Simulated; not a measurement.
# F6NaBeRb2, a composed functional: a self-consistent calculation at fixed positions

Program: an electronic-structure code (development build), plane waves with its own PAW datasets. The cell is a known structure type with other elements put in, at an estimated volume. It was generated, and needn't be a real material.

## Input

Lengths are in Å, energies in eV and positions fractional. Keys for the starting density, mixing and convergence are left out.

```yaml
crystal:
  lattice:
    - [0.0, 4.257611, 4.257611]
    - [4.257611, 0.0, 4.257611]
    - [4.257611, 4.257611, 0.0]
  atoms:
    - { symbol: F, position: [0.77, 0.23, 0.23] }
    - { symbol: F, position: [0.23, 0.77, 0.23] }
    - { symbol: F, position: [0.23, 0.77, 0.77] }
    - { symbol: F, position: [0.77, 0.23, 0.77] }
    - { symbol: F, position: [0.23, 0.23, 0.77] }
    - { symbol: F, position: [0.77, 0.77, 0.23] }
    - { symbol: Na, position: [0.5, 0.5, 0.5] }
    - { symbol: Be, position: [0.0, 0.0, 0.0] }
    - { symbol: Rb, position: [0.25, 0.25, 0.25] }
    - { symbol: Rb, position: [0.75, 0.75, 0.75] }
kpoints:
  mp_grid: { grid: [4, 4, 4], shift: [0.0, 0.0, 0.0] }
magnetization:
  spin_polarized: false
scf:
  occupations: { method: fermi_dirac, width: 0.1395 }
  lower_state_search: "off"
hamiltonian:
  pseudopotentials: { kind: paw }
  xc: { exchange: rpw86, correlation: pbe }
basis:
  ecutwfc: 420
```

## Result

- Free energy: -13098.4100 eV per cell, -1309.8410 eV per atom (its zero depends on the PAW datasets)
- Energy extrapolated to zero smearing: -13098.1815 eV per cell
- Valence electrons: 71
- k-points at the start of the run: 8
- Spin: not polarised

Electrons near each atom are the smooth valence density's integral over a sphere (radii in Å: F 0.96, Na 1.40, Be 1.31, Rb 1.40). The spheres may overlap, only waves up to 11 Å⁻¹ are summed, and the values aren't ionic charges.

| Atom | Electrons |
|---|---|
| F 1 | 6.62 |
| F 2 | 6.62 |
| F 3 | 6.62 |
| F 4 | 6.62 |
| F 5 | 6.62 |
| F 6 | 6.62 |
| Na 7 | 8.42 |
| Be 8 | 1.83 |
| Rb 9 | 7.45 |
| Rb 10 | 7.45 |

Long-wave Fourier components of the smooth valence density, as its integral over the cell times exp(-iG·r), in electrons:

| h k l | d, Å | Re | Im |
|---|---|---|---|
| 0 0 1 | 4.916 | -1.90 | 0.00 |
| 0 1 0 | 4.916 | -1.90 | 0.00 |
| 1 0 0 | 4.916 | -1.90 | 0.00 |
| 1 1 1 | 4.916 | -1.90 | 0.00 |
| 0 1 1 | 4.258 | 9.47 | 0.00 |
| 1 0 1 | 4.258 | 9.47 | 0.00 |
| 1 1 0 | 4.258 | 9.47 | 0.00 |
| 0 1 -1 | 3.011 | 5.07 | 0.00 |
| 1 0 -1 | 3.011 | 5.07 | 0.00 |
| 1 1 2 | 3.011 | 5.07 | 0.00 |
| 1 2 1 | 3.011 | 5.07 | 0.00 |
| 1 -1 0 | 3.011 | 5.07 | 0.00 |
| 2 1 1 | 3.011 | 5.07 | 0.00 |
| 0 1 2 | 2.567 | -7.22 | 0.00 |

This state isn't known to be the ground state.
